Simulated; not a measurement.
# V2As2, PBE: a self-consistent calculation at fixed positions

Program: an electronic-structure code (development build), plane waves with its own PAW datasets. The cell is a known structure type with other elements put in, at an estimated volume. It was generated, and needn't be a real material.

## Input

Lengths are in Å, energies in eV and positions fractional. Keys for the starting density, mixing and convergence are left out.

```yaml
crystal:
  lattice:
    - [1.655116, 2.866745, 0.0]
    - [-1.655116, 2.866745, 0.0]
    - [0.0, 0.0, 6.474732]
  atoms:
    - { symbol: V, position: [0.0, 0.0, 0.0] }
    - { symbol: V, position: [0.0, 0.0, 0.5] }
    - { symbol: As, position: [0.3333, 0.3334, 0.25] }
    - { symbol: As, position: [0.6666, 0.6667, 0.75] }
kpoints:
  mp_grid: { grid: [6, 6, 3], shift: [0.0, 0.0, 0.0] }
magnetization:
  spin_polarized: false
scf:
  occupations: { method: fermi_dirac }
  lower_state_search: "off"
hamiltonian:
  pseudopotentials: { kind: paw }
  xc: pbe
basis:
  ecutwfc: 420
```

## Result

- Free energy: -15538.9722 eV per cell, -3884.7431 eV per atom (its zero depends on the PAW datasets)
- Energy extrapolated to zero smearing: -15538.9134 eV per cell
- Valence electrons: 56
- k-points at the start of the run: 26
- Spin: not polarised

Electrons near each atom are the smooth valence density's integral over a sphere (radii in Å: V 1.40, As 1.40). The spheres may overlap, only waves up to 11 Å⁻¹ are summed, and the values aren't ionic charges.

| Atom | Electrons |
|---|---|
| V 1 | 12.39 |
| V 2 | 12.39 |
| As 3 | 14.46 |
| As 4 | 14.46 |

Long-wave Fourier components of the smooth valence density, as the integral over the cell of the density times exp(-iG·r), in electrons:

| h k l | d, Å | Re | Im |
|---|---|---|---|
| 0 0 2 | 3.237 | -3.55 | 0.00 |
| 0 1 0 | 2.867 | 6.36 | 0.00 |
| 1 0 0 | 2.867 | 6.36 | 0.00 |
| 1 1 0 | 2.867 | 6.36 | 0.00 |
| 0 1 1 | 2.621 | -15.8 | 0.00 |
| 0 1 -1 | 2.621 | 15.8 | 0.00 |
| 1 0 1 | 2.621 | -15.8 | 0.00 |
| 1 0 -1 | 2.621 | 15.8 | 0.00 |
| 1 1 1 | 2.621 | 15.8 | 0.00 |
| 1 1 -1 | 2.621 | -15.8 | 0.00 |
| 0 1 2 | 2.146 | 19.9 | 0.00 |
| 0 1 -2 | 2.146 | 19.9 | 0.00 |
| 1 0 2 | 2.146 | 19.9 | 0.00 |
| 1 0 -2 | 2.146 | 19.9 | 0.00 |

This state isn't known to be the ground state.
